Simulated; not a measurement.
# TeRb, PBE: a self-consistent calculation at fixed positions

Program: an electronic-structure code (development build), plane waves with its own PAW datasets. The cell is a known structure type with other elements put in, then strained and with its atoms displaced. It was generated, and needn't be a real material.

## Input

Lengths are in Å, energies in eV and positions fractional. Keys for the starting density, mixing and convergence are left out.

```yaml
crystal:
  lattice:
    - [0.052012, 3.49563, 3.525162]
    - [3.507814, 0.034599, 3.542575]
    - [3.52396, 3.529189, 0.018453]
  atoms:
    - { symbol: Te, position: [0.540829, 0.343529, 0.633335] }
    - { symbol: Rb, position: [0.074563, 0.012094, 0.984618] }
kpoints:
  mp_grid: { grid: [5, 5, 5], shift: [0.5, 0.0, 0.0] }
magnetization:
  spin_polarized: false
scf:
  occupations: { method: gaussian, width: 0.0266 }
  lower_state_search: "off"
hamiltonian:
  pseudopotentials: { kind: paw }
  xc: pbe
basis:
  ecutwfc: 420
```

## Result

- Free energy: -10247.1061 eV per cell, -5123.5531 eV per atom (its zero depends on the PAW datasets)
- Energy extrapolated to zero smearing: -10247.1045 eV per cell
- Valence electrons: 25
- k-points at the start of the run: 63
- Spin: not polarised

Electrons near each atom are the smooth valence density's integral over a sphere (radii in Å: Te 1.40, Rb 1.40). The spheres may overlap, only waves up to 11 Å⁻¹ are summed, and the values aren't ionic charges.

| Atom | Electrons |
|---|---|
| Te 1 | 14.09 |
| Rb 2 | 7.54 |

Long-wave Fourier components of the smooth valence density, as its integral over the cell times exp(-iG·r), in electrons:

| h k l | d, Å | Re | Im |
|---|---|---|---|
| 1 1 1 | 4.086 | -6.57 | -1.15 |
| 0 0 1 | 4.057 | -2.21 | 9.25 |
| 0 1 0 | 4.032 | -0.86 | -10.1 |
| 1 0 0 | 4.005 | -6.26 | 0.42 |
| 1 1 0 | 3.525 | 12.3 | 4.61 |
| 1 0 1 | 3.495 | 9.46 | -11.2 |
| 0 1 1 | 3.489 | 15.4 | 1.63 |
| 1 1 2 | 2.494 | 7.45 | -7.37 |
| 1 2 1 | 2.492 | 7.72 | 4.41 |
| 2 1 1 | 2.482 | 9.13 | -5.24 |
| 0 1 -1 | 2.481 | 1.12 | 7.03 |
| 1 0 -1 | 2.467 | 9.03 | 2.60 |
| 1 -1 0 | 2.445 | 5.26 | -8.34 |
| 2 2 1 | 2.132 | -4.08 | -5.64 |

This state isn't known to be the ground state.
